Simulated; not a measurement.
# Ce2Pt2Si4, PBE: a self-consistent calculation at fixed positions

Program: an electronic-structure code (development build), plane waves with its own PAW datasets. The cell matches entry 1527722 of the Crystallography Open Database, at 0.996 times its volume per atom.

## Input

Lengths are in Å, energies in eV and positions fractional. Keys for the starting density, mixing and convergence are left out.

```yaml
crystal:
  lattice:
    - [2.14129067, 8.34843689, 0.0]
    - [2.14129067, -8.34843689, 0.0]
    - [0.0, 0.0, -4.23264452]
  atoms:
    - { symbol: Ce, position: [0.107, 0.893, 0.75], spin: 1.0 }
    - { symbol: Ce, position: [0.893, 0.107, 0.25], spin: 1.0 }
    - { symbol: Pt, position: [0.316, 0.684, 0.75] }
    - { symbol: Pt, position: [0.684, 0.316, 0.25] }
    - { symbol: Si, position: [0.749, 0.251, 0.75] }
    - { symbol: Si, position: [0.251, 0.749, 0.25] }
    - { symbol: Si, position: [0.457, 0.543, 0.75] }
    - { symbol: Si, position: [0.543, 0.457, 0.25] }
kpoints:
  mp_grid: { grid: [4, 4, 4], shift: [0.0, 0.0, 0.0] }
magnetization:
  spin_polarized: true
scf:
  occupations: { method: fermi_dirac }
hamiltonian:
  pseudopotentials: { kind: paw }
  xc: pbe
basis:
  ecutwfc: 420
```

## Result

- Free energy: -40748.3003 eV per cell, -5093.5375 eV per atom (its zero depends on the PAW datasets)
- Energy extrapolated to zero smearing: -40748.1156 eV per cell
- Valence electrons: 76
- k-points at the start of the run: 21
- Spin: collinear
- Total spin moment of the cell: about 1.0 μB

Electrons near each atom are the smooth valence density's integral over a sphere (radii in Å: Ce 1.40, Pt 1.40, Si 1.40). The spheres may overlap, only waves up to 11 Å⁻¹ are summed, and the values aren't ionic charges. The spin moments are the program's own, from other spheres that don't overlap.

| Atom | Electrons | Spin moment, μB |
|---|---|---|
| Ce 1 | 9.32 | 0.47 |
| Ce 2 | 9.32 | 0.47 |
| Pt 3 | 17.46 | -0.01 |
| Pt 4 | 17.46 | -0.01 |
| Si 5 | 3.92 | 0.00 |
| Si 6 | 3.92 | 0.00 |
| Si 7 | 3.46 | 0.00 |
| Si 8 | 3.46 | 0.00 |

Long-wave Fourier components of the smooth valence density, as its integral over the cell times exp(-iG·r), in electrons:

| h k l | d, Å | Re | Im |
|---|---|---|---|
| 1 -1 0 | 8.348 | -18.9 | 0.00 |
| 2 -2 0 | 4.174 | -8.99 | 0.00 |
| 0 1 0 | 4.148 | -4.04 | 0.00 |
| 1 0 0 | 4.148 | -4.04 | 0.00 |
| 1 -1 1 | 3.775 | -8.63 | 0.00 |
| 1 -1 -1 | 3.775 | 8.63 | 0.00 |
| 1 -2 0 | 3.394 | 16.1 | 0.00 |
| 2 -1 0 | 3.394 | 16.1 | 0.00 |
| 2 -2 1 | 2.972 | 23.4 | 0.00 |
| 2 -2 -1 | 2.972 | -23.4 | 0.00 |
| 0 1 1 | 2.963 | -23.6 | 0.00 |
| 0 1 -1 | 2.963 | 23.6 | 0.00 |
| 1 0 1 | 2.963 | 23.6 | 0.00 |
| 1 0 -1 | 2.963 | -23.6 | 0.00 |

This state isn't known to be the ground state. An open f shell has many self-consistent states, and a run often ends in a higher one.
